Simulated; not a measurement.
# Sc4As4, r2SCAN with spin-orbit coupling: a self-consistent calculation at fixed positions

Program: an electronic-structure code (development build), plane waves with its own PAW datasets. The cell is strained, with displaced atoms. It was generated, and needn't be a real material.

## Input

Lengths are in Å, energies in eV and positions fractional. Keys for the starting density, mixing and convergence are left out.

```yaml
crystal:
  lattice:
    - [-2.810982, 5.520952, 2.531389]
    - [2.985679, -2.975373, 5.667269]
    - [2.802035, 2.763148, -0.01429]
  atoms:
    - { symbol: Sc, position: [0.008362, 0.007238, 0.077627] }
    - { symbol: Sc, position: [0.022527, 0.539395, 0.433556] }
    - { symbol: Sc, position: [0.512942, 0.756854, 0.7551] }
    - { symbol: Sc, position: [0.484479, 0.235563, 0.263787] }
    - { symbol: As, position: [0.244638, 0.360838, 0.921092] }
    - { symbol: As, position: [0.236668, 0.866649, 0.401872] }
    - { symbol: As, position: [0.740926, 0.141555, 0.60735] }
    - { symbol: As, position: [0.756857, 0.642401, 0.146291] }
kpoints:
  mp_grid: { grid: [3, 3, 5], shift: [0.5, 0.5, 0.0] }
magnetization:
  noncollinear: true
  spin_orbit: true
scf:
  occupations: { method: fermi_dirac }
hamiltonian:
  pseudopotentials: { kind: paw_fr }
  xc: r2scan
basis:
  ecutwfc: 500
```

## Result

- Free energy: -28017.4070 eV per cell, -3502.1759 eV per atom (its zero depends on the PAW datasets)
- Energy extrapolated to zero smearing: -28017.3913 eV per cell
- Valence electrons: 104
- k-points at the start of the run: 23
- Spin: spinor wavefunctions, with every site's spin moment under 0.01 μB

Electrons near each atom are the smooth valence density's integral over a sphere (radii in Å: Sc 1.40, As 1.40). The spheres may overlap, only waves up to 11 Å⁻¹ are summed, and the values aren't ionic charges.

| Atom | Electrons |
|---|---|
| Sc 1 | 9.53 |
| Sc 2 | 9.57 |
| Sc 3 | 9.37 |
| Sc 4 | 9.45 |
| As 5 | 14.29 |
| As 6 | 14.41 |
| As 7 | 14.24 |
| As 8 | 14.29 |

Long-wave Fourier components of the smooth valence density, as the integral over the cell of the density times exp(-iG·r), in electrons:

| h k l | d, Å | Re | Im |
|---|---|---|---|
| 0 1 0 | 6.871 | 2.01 | 1.64 |
| 1 0 0 | 6.253 | 1.40 | -1.90 |
| 1 -1 0 | 5.271 | 0.47 | -2.79 |
| 1 1 0 | 4.169 | -2.64 | 3.32 |
| 0 0 1 | 3.770 | -1.93 | -9.76 |
| 1 0 1 | 3.737 | -0.53 | -9.81 |
| 0 2 0 | 3.436 | -8.53 | -4.35 |
| 0 1 1 | 3.405 | -1.89 | -1.95 |
| 1 -1 1 | 3.384 | 5.74 | 0.92 |
| 1 -2 0 | 3.357 | -16.1 | -0.85 |
| 0 1 -1 | 3.214 | -16.9 | -4.45 |
| 1 1 1 | 3.190 | -16.5 | 0.57 |
| 2 -1 0 | 3.132 | -0.85 | -2.45 |
| 2 0 0 | 3.126 | -16.0 | -5.06 |

This state isn't known to be the ground state.
